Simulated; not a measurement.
# Bi4La2Au2, PBE: a self-consistent calculation at fixed positions

Program: an electronic-structure code (development build), plane waves with its own PAW datasets. The cell is a known structure type with other elements put in, then strained and with its atoms displaced. It was generated, and needn't be a real material.

## Input

Lengths are in Å, energies in eV and positions fractional. Keys for the starting density, mixing and convergence are left out.

```yaml
crystal:
  lattice:
    - [5.022914, 0.118634, -0.052041]
    - [0.118634, 4.356954, 0.227104]
    - [-0.111078, 0.484741, 10.116405]
  atoms:
    - { symbol: Bi, position: [0.246673, 0.25543, 0.814904] }
    - { symbol: Bi, position: [0.754725, 0.73706, 0.182924] }
    - { symbol: La, position: [0.742225, 0.740742, 0.76051] }
    - { symbol: La, position: [0.243773, 0.240252, 0.241479] }
    - { symbol: Bi, position: [0.760049, 0.240987, 0.499571] }
    - { symbol: Bi, position: [0.236137, 0.771024, 0.504515] }
    - { symbol: Au, position: [0.74951, 0.241451, 0.997814] }
    - { symbol: Au, position: [0.247428, 0.753654, 0.991452] }
kpoints:
  mp_grid: { grid: [4, 4, 2], shift: [0.5, 0.0, 0.0] }
magnetization:
  spin_polarized: false
scf:
  occupations: { method: fermi_dirac }
  lower_state_search: "off"
hamiltonian:
  pseudopotentials: { kind: paw }
  xc: pbe
basis:
  ecutwfc: 420
```

## Result

- Free energy: -88389.4063 eV per cell, -11048.6758 eV per atom (its zero depends on the PAW datasets)
- Energy extrapolated to zero smearing: -88389.3626 eV per cell
- Valence electrons: 120
- k-points at the start of the run: 16
- Spin: not polarised

Electrons near each atom are the smooth valence density's integral over a sphere (radii in Å: Bi 1.40, La 1.40, Au 1.40). The spheres may overlap, only waves up to 11 Å⁻¹ are summed, and the values aren't ionic charges.

| Atom | Electrons |
|---|---|
| Bi 1 | 12.95 |
| Bi 2 | 12.93 |
| La 3 | 8.23 |
| La 4 | 8.22 |
| Bi 5 | 12.87 |
| Bi 6 | 12.88 |
| Au 7 | 17.86 |
| Au 8 | 17.87 |

Long-wave Fourier components of the smooth valence density, as its integral over the cell times exp(-iG·r), in electrons:

| h k l | d, Å | Re | Im |
|---|---|---|---|
| 0 0 1 | 10.075 | 20.7 | 1.65 |
| 0 0 2 | 5.038 | 24.6 | 1.51 |
| 1 0 0 | 5.017 | 2.48 | 0.04 |
| 1 0 -1 | 4.537 | -8.96 | 0.88 |
| 1 0 1 | 4.446 | 6.50 | -0.42 |
| 0 1 0 | 4.337 | 1.94 | -0.07 |
| 0 1 1 | 4.138 | 4.56 | 0.04 |
| 0 1 -1 | 3.845 | -7.28 | 0.45 |
| 1 0 -2 | 3.601 | -11.8 | 0.45 |
| 1 0 2 | 3.510 | 14.1 | 0.16 |
| 0 1 2 | 3.463 | 15.1 | 0.32 |
| 1 1 0 | 3.369 | 16.3 | -1.16 |
| 0 0 3 | 3.358 | -10.5 | 2.97 |
| 1 1 1 | 3.256 | -0.06 | 1.89 |

This state isn't known to be the ground state.
